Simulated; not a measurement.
# InScRb2Te6, PBE: a self-consistent calculation at fixed positions

Program: an electronic-structure code (development build), plane waves with its own PAW datasets. The cell is a known structure type with other elements put in, at an estimated volume. It was generated, and needn't be a real material.

## Input

Lengths are in Å, energies in eV and positions fractional. Keys for the starting density, mixing and convergence are left out.

```yaml
crystal:
  lattice:
    - [0.0, 7.442005, 0.0]
    - [7.442005, 0.0, 0.0]
    - [3.721003, 3.721003, -5.273861]
  atoms:
    - { symbol: In, position: [0.0, 0.0, 0.0] }
    - { symbol: Sc, position: [0.5, 0.5, 0.0] }
    - { symbol: Rb, position: [0.75, 0.25, 0.5] }
    - { symbol: Rb, position: [0.25, 0.75, 0.5] }
    - { symbol: Te, position: [0.261, 0.807, 0.0] }
    - { symbol: Te, position: [0.807, 0.739, 0.0] }
    - { symbol: Te, position: [0.739, 0.193, 0.0] }
    - { symbol: Te, position: [0.193, 0.261, 0.0] }
    - { symbol: Te, position: [0.214, 0.214, 0.572] }
    - { symbol: Te, position: [0.786, 0.786, 0.428] }
kpoints:
  mp_grid: { grid: [3, 3, 4], shift: [0.0, 0.0, 0.0] }
magnetization:
  spin_polarized: false
scf:
  occupations: { method: fermi_dirac, width: 0.0238 }
  lower_state_search: "off"
hamiltonian:
  pseudopotentials: { kind: paw }
  xc: pbe
basis:
  ecutwfc: 420
```

## Result

- Free energy: -56142.0297 eV per cell, -5614.2030 eV per atom (its zero depends on the PAW datasets)
- Energy extrapolated to zero smearing: -56142.0263 eV per cell
- Valence electrons: 138
- k-points at the start of the run: 19
- Spin: not polarised

Electrons near each atom are the smooth valence density's integral over a sphere (radii in Å: In 1.40, Sc 1.40, Rb 1.40, Te 1.40). The spheres may overlap, only waves up to 11 Å⁻¹ are summed, and the values aren't ionic charges.

| Atom | Electrons |
|---|---|
| In 1 | 13.04 |
| Sc 2 | 9.48 |
| Rb 3 | 7.50 |
| Rb 4 | 7.50 |
| Te 5 | 14.32 |
| Te 6 | 14.32 |
| Te 7 | 14.32 |
| Te 8 | 14.32 |
| Te 9 | 14.41 |
| Te 10 | 14.41 |

Long-wave Fourier components of the smooth valence density, as its integral over the cell times exp(-iG·r), in electrons:

| h k l | d, Å | Re | Im |
|---|---|---|---|
| 0 1 0 | 6.081 | 15.7 | 0.00 |
| 1 0 0 | 6.081 | 15.7 | 0.00 |
| 0 1 1 | 6.081 | 15.7 | 0.00 |
| 1 0 1 | 6.081 | 15.7 | 0.00 |
| 0 0 1 | 5.274 | 35.0 | 0.00 |
| 1 1 1 | 5.262 | 30.9 | 0.00 |
| 1 -1 0 | 5.262 | 30.9 | 0.00 |
| 1 1 0 | 3.725 | 5.60 | 0.00 |
| 1 1 2 | 3.725 | 5.64 | 0.00 |
| 1 -1 1 | 3.725 | 5.62 | 0.00 |
| 1 -1 -1 | 3.725 | 5.62 | 0.00 |
| 0 2 1 | 3.721 | 10.1 | 0.00 |
| 2 0 1 | 3.721 | 10.1 | 0.00 |
| 0 1 -1 | 3.179 | -5.51 | 0.00 |

This state isn't known to be the ground state.
